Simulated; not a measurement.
# Br4Ag4, a composed functional: a self-consistent calculation at fixed positions

Program: an electronic-structure code (development build), plane waves with its own PAW datasets. The cell is a known structure type with other elements put in, then strained and with its atoms displaced. It was generated, and needn't be a real material.

## Input

Lengths are in Å, energies in eV and positions fractional. Keys for the starting density, mixing and convergence are left out.

```yaml
crystal:
  lattice:
    - [4.412992, -0.008179, -0.038519]
    - [-0.008179, 4.316239, -0.008363]
    - [-0.108905, -0.023646, 12.208942]
  atoms:
    - { symbol: Br, position: [0.249565, 0.269304, 0.156779] }
    - { symbol: Br, position: [0.2329, 0.187444, 0.653931] }
    - { symbol: Br, position: [0.731216, 0.77188, 0.341678] }
    - { symbol: Br, position: [0.762353, 0.743816, 0.843882] }
    - { symbol: Ag, position: [0.024426, 0.033955, 0.998487] }
    - { symbol: Ag, position: [0.499723, 0.010567, 0.509917] }
    - { symbol: Ag, position: [0.488525, 0.473082, 0.008807] }
    - { symbol: Ag, position: [0.990701, 0.520104, 0.498958] }
kpoints:
  mp_grid: { grid: [3, 3, 1], shift: [0, 0, 0] }
magnetization:
  spin_polarized: false
scf:
  occupations: { method: fermi_dirac, width: 0.06 }
hamiltonian:
  pseudopotentials: { kind: paw }
  xc:
    exchange: pbe
    correlation: pbe
    exx: { coeff: 0.316, omega: 0.283 }
basis:
  ecutwfc: 420
```

## Result

The hybrid ran on the mesh above. Its free energy and density were then corrected to a 4×4×2 mesh, by adding the change that a PBE run showed between the two meshes.

- Free energy: -41523.0687 eV per cell, -5190.3836 eV per atom (its zero depends on the PAW datasets)
- Valence electrons: 104
- k-points at the start of the run: 5
- Spin: not polarised

Electrons near each atom are the smooth valence density's integral over a sphere (radii in Å: Br 1.40, Ag 1.40). The spheres may overlap, only waves up to 11 Å⁻¹ are summed, and the values aren't ionic charges.

| Atom | Electrons |
|---|---|
| Br 1 | 6.30 |
| Br 2 | 6.24 |
| Br 3 | 6.13 |
| Br 4 | 6.09 |
| Ag 5 | 18.11 |
| Ag 6 | 18.20 |
| Ag 7 | 18.14 |
| Ag 8 | 18.00 |

Long-wave Fourier components of the smooth valence density, as its integral over the cell times exp(-iG·r), in electrons:

| h k l | d, Å | Re | Im |
|---|---|---|---|
| 0 0 1 | 12.207 | -0.01 | 0.07 |
| 0 0 2 | 6.104 | 58.9 | -3.50 |
| 1 0 0 | 4.412 | 0.17 | -2.63 |
| 0 1 0 | 4.316 | 1.61 | -4.58 |
| 1 0 -1 | 4.173 | 0.17 | -5.20 |
| 1 0 1 | 4.127 | 0.02 | -3.13 |
| 0 1 -1 | 4.074 | -1.50 | -9.79 |
| 0 0 3 | 4.069 | 0.03 | 0.83 |
| 0 1 1 | 4.064 | -2.14 | -3.50 |
| 1 0 -2 | 3.606 | 14.1 | -5.82 |
| 1 0 2 | 3.546 | -13.8 | 0.69 |
| 0 1 -2 | 3.531 | 13.2 | -4.03 |
| 0 1 2 | 3.518 | -14.2 | -5.46 |
| 1 -1 0 | 3.091 | 11.7 | -3.82 |

This state isn't known to be the ground state.
